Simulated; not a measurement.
# Tm2S10K2, PBE: a self-consistent calculation at fixed positions

Program: an electronic-structure code (development build), plane waves with its own PAW datasets. The cell is a known structure type with other elements put in, then strained and with its atoms displaced. It was generated, and needn't be a real material.

## Input

Lengths are in Å, energies in eV and positions fractional. Keys for the starting density, mixing and convergence are left out.

```yaml
crystal:
  lattice:
    - [6.51741, -0.073326, 0.019459]
    - [-0.075297, 6.763193, -0.111557]
    - [-2.65795, -0.107504, 8.232382]
  atoms:
    - { symbol: Tm, position: [0.257769, 0.159826, 0.571211] }
    - { symbol: Tm, position: [0.739616, 0.651185, 0.457548] }
    - { symbol: S, position: [0.193684, 0.577181, 0.328484] }
    - { symbol: S, position: [0.786082, 0.089601, 0.684597] }
    - { symbol: S, position: [0.013042, 0.884358, 0.262175] }
    - { symbol: S, position: [0.025194, 0.365499, 0.709548] }
    - { symbol: S, position: [0.0049, 0.858525, 0.736094] }
    - { symbol: S, position: [0.948973, 0.368421, 0.276543] }
    - { symbol: S, position: [0.601687, 0.105784, 0.850265] }
    - { symbol: S, position: [0.408159, 0.612512, 0.161379] }
    - { symbol: S, position: [0.56172, 0.063408, 0.453139] }
    - { symbol: S, position: [0.456295, 0.555296, 0.589383] }
    - { symbol: K, position: [0.276779, 0.104671, 0.039245] }
    - { symbol: K, position: [0.684901, 0.617723, 0.915224] }
kpoints:
  mp_grid: { grid: [3, 3, 3], shift: [0.0, 0.5, 0.5] }
magnetization:
  spin_polarized: false
scf:
  occupations: { method: fermi_dirac }
  lower_state_search: "off"
hamiltonian:
  pseudopotentials: { kind: paw }
  xc: pbe
basis:
  ecutwfc: 420
```

## Result

- Free energy: -37927.5897 eV per cell, -2709.1136 eV per atom (its zero depends on the PAW datasets)
- Energy extrapolated to zero smearing: -37927.1230 eV per cell
- Valence electrons: 124
- k-points at the start of the run: 14
- Spin: not polarised

Electrons near each atom are the smooth valence density's integral over a sphere (radii in Å: Tm 1.40, S 1.32, K 1.40). The spheres may overlap, only waves up to 11 Å⁻¹ are summed, and the values aren't ionic charges.

| Atom | Electrons |
|---|---|
| Tm 1 | 20.86 |
| Tm 2 | 20.82 |
| S 3 | 5.36 |
| S 4 | 5.62 |
| S 5 | 5.14 |
| S 6 | 5.27 |
| S 7 | 5.37 |
| S 8 | 5.38 |
| S 9 | 5.35 |
| S 10 | 5.21 |
| S 11 | 5.44 |
| S 12 | 5.36 |
| K 13 | 7.82 |
| K 14 | 7.85 |

Long-wave Fourier components of the smooth valence density, as its integral over the cell times exp(-iG·r), in electrons:

| h k l | d, Å | Re | Im |
|---|---|---|---|
| 0 0 1 | 8.237 | -36.7 | 6.92 |
| 0 1 0 | 6.759 | -0.62 | -0.67 |
| 1 0 0 | 6.206 | -1.89 | 0.59 |
| 1 0 -1 | 5.895 | -1.11 | -0.01 |
| 0 1 -1 | 5.312 | -11.6 | -11.7 |
| 0 1 1 | 5.142 | 18.4 | 12.7 |
| 1 -1 0 | 4.645 | 32.5 | -17.5 |
| 1 1 0 | 4.501 | -29.1 | -20.0 |
| 1 -1 -1 | 4.457 | -21.1 | 2.23 |
| 1 1 -1 | 4.429 | 22.8 | 12.2 |
| 1 0 1 | 4.359 | -0.64 | -4.52 |
| 0 0 2 | 4.119 | 18.5 | -4.03 |
| 1 0 -2 | 4.047 | 11.0 | 2.34 |
| 1 -1 1 | 3.731 | -16.5 | 13.2 |

This state isn't known to be the ground state.
